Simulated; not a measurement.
# NiF4Ba2, PBE: a self-consistent calculation at fixed positions

Program: an electronic-structure code (development build), plane waves with its own PAW datasets. The cell is a known structure type with other elements put in, then strained and with its atoms displaced. It was generated, and needn't be a real material.

## Input

Lengths are in Å, energies in eV and positions fractional. Keys for the starting density, mixing and convergence are left out.

```yaml
crystal:
  lattice:
    - [-0.011221, 3.927831, -0.137545]
    - [3.915584, -0.011221, 0.03395]
    - [1.896774, 2.182785, -6.524226]
  atoms:
    - { symbol: Ni, position: [0.001595, 0.996869, 0.003873] }
    - { symbol: F, position: [0.15707, 0.143934, 0.696948] }
    - { symbol: F, position: [0.839624, 0.83996, 0.309201] }
    - { symbol: Ba, position: [0.354554, 0.348261, 0.296773] }
    - { symbol: Ba, position: [0.659989, 0.653504, 0.70315] }
    - { symbol: F, position: [0.99724, 0.504568, 0.9988] }
    - { symbol: F, position: [0.50191, 0.004925, 0.994422] }
kpoints:
  mp_grid: { grid: [5, 5, 3], shift: [0.0, 0.0, 0.0] }
magnetization:
  spin_polarized: false
scf:
  occupations: { method: fermi_dirac }
  lower_state_search: "off"
hamiltonian:
  pseudopotentials: { kind: paw }
  xc: pbe
basis:
  ecutwfc: 420
```

## Result

- Free energy: -20976.2831 eV per cell, -2996.6119 eV per atom (its zero depends on the PAW datasets)
- Energy extrapolated to zero smearing: -20976.2088 eV per cell
- Valence electrons: 66
- k-points at the start of the run: 38
- Spin: not polarised

Electrons near each atom are the smooth valence density's integral over a sphere (radii in Å: Ni 1.38, F 0.96, Ba 1.40). The spheres may overlap, only waves up to 11 Å⁻¹ are summed, and the values aren't ionic charges.

| Atom | Electrons |
|---|---|
| Ni 1 | 18.37 |
| F 2 | 6.74 |
| F 3 | 6.74 |
| Ba 4 | 7.48 |
| Ba 5 | 7.48 |
| F 6 | 6.78 |
| F 7 | 6.78 |

Long-wave Fourier components of the smooth valence density, as its integral over the cell times exp(-iG·r), in electrons:

| h k l | d, Å | Re | Im |
|---|---|---|---|
| 0 0 1 | 6.460 | 21.0 | -0.04 |
| 1 0 1 | 3.826 | 16.1 | -0.28 |
| 0 1 0 | 3.765 | 16.3 | 0.66 |
| 0 1 1 | 3.729 | 15.8 | 0.32 |
| 1 0 0 | 3.681 | 15.9 | 0.35 |
| 0 0 2 | 3.230 | 10.3 | 0.12 |
| 1 0 2 | 3.005 | 9.65 | -0.94 |
| 0 1 -1 | 2.922 | 9.32 | -0.33 |
| 0 1 2 | 2.873 | 8.92 | -0.27 |
| 1 0 -1 | 2.804 | 8.64 | -0.07 |
| 1 -1 0 | 2.777 | 19.0 | -1.38 |
| 1 1 1 | 2.764 | 18.9 | 0.01 |
| 1 -1 1 | 2.610 | -1.85 | -0.98 |
| 1 1 2 | 2.576 | -1.67 | -0.66 |

This state isn't known to be the ground state.
